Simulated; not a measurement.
# Ag, BLYP: a self-consistent calculation at fixed positions

Program: an electronic-structure code (development build), plane waves with its own PAW datasets. The cell is a known structure type with other elements put in, at an estimated volume. It was generated, and needn't be a real material.

## Input

Lengths are in Å, energies in eV and positions fractional. Keys for the starting density, mixing and convergence are left out.

```yaml
crystal:
  lattice:
    - [0.0, 2.157443, 2.157443]
    - [0.0, -2.157443, 2.157443]
    - [2.157688, 2.157443, 0.0]
  atoms:
    - { symbol: Ag, position: [0.0, 0.0, 0.0] }
kpoints:
  mp_grid: { grid: [7, 7, 8], shift: [0.5, 0.5, 0.0] }
magnetization:
  spin_polarized: false
scf:
  occupations: { method: fermi_dirac }
  lower_state_search: "off"
hamiltonian:
  pseudopotentials: { kind: paw }
  xc: blyp
basis:
  ecutwfc: 420
```

## Result

- Free energy: -7605.7440 eV per cell, -7605.7440 eV per atom (its zero depends on the PAW datasets)
- Energy extrapolated to zero smearing: -7605.7386 eV per cell
- Valence electrons: 19
- k-points at the start of the run: 116
- Spin: not polarised

Electrons near each atom are the smooth valence density's integral over a sphere (radii in Å: Ag 1.40). The spheres may overlap, only waves up to 11 Å⁻¹ are summed, and the values aren't ionic charges.

| Atom | Electrons |
|---|---|
| Ag 1 | 17.96 |

Long-wave Fourier components of the smooth valence density, as its integral over the cell times exp(-iG·r), in electrons:

| h k l | d, Å | Re | Im |
|---|---|---|---|
| 0 1 0 | 2.491 | 10.8 | 0.00 |
| 0 1 -1 | 2.491 | 10.8 | 0.00 |
| 1 0 0 | 2.491 | 10.8 | 0.00 |
| 1 0 1 | 2.491 | 10.8 | 0.00 |
| 0 0 1 | 2.158 | 9.24 | 0.00 |
| 1 1 0 | 2.157 | 9.24 | 0.00 |
| 1 -1 1 | 2.157 | 9.24 | 0.00 |
| 1 1 1 | 1.526 | 5.25 | 0.00 |
| 1 1 -1 | 1.526 | 5.25 | 0.00 |
| 1 -1 0 | 1.526 | 5.25 | 0.00 |
| 1 -1 2 | 1.526 | 5.24 | 0.00 |
| 0 2 -1 | 1.526 | 5.24 | 0.00 |
| 2 0 1 | 1.526 | 5.24 | 0.00 |
| 0 1 1 | 1.301 | 3.49 | 0.00 |

This state isn't known to be the ground state.
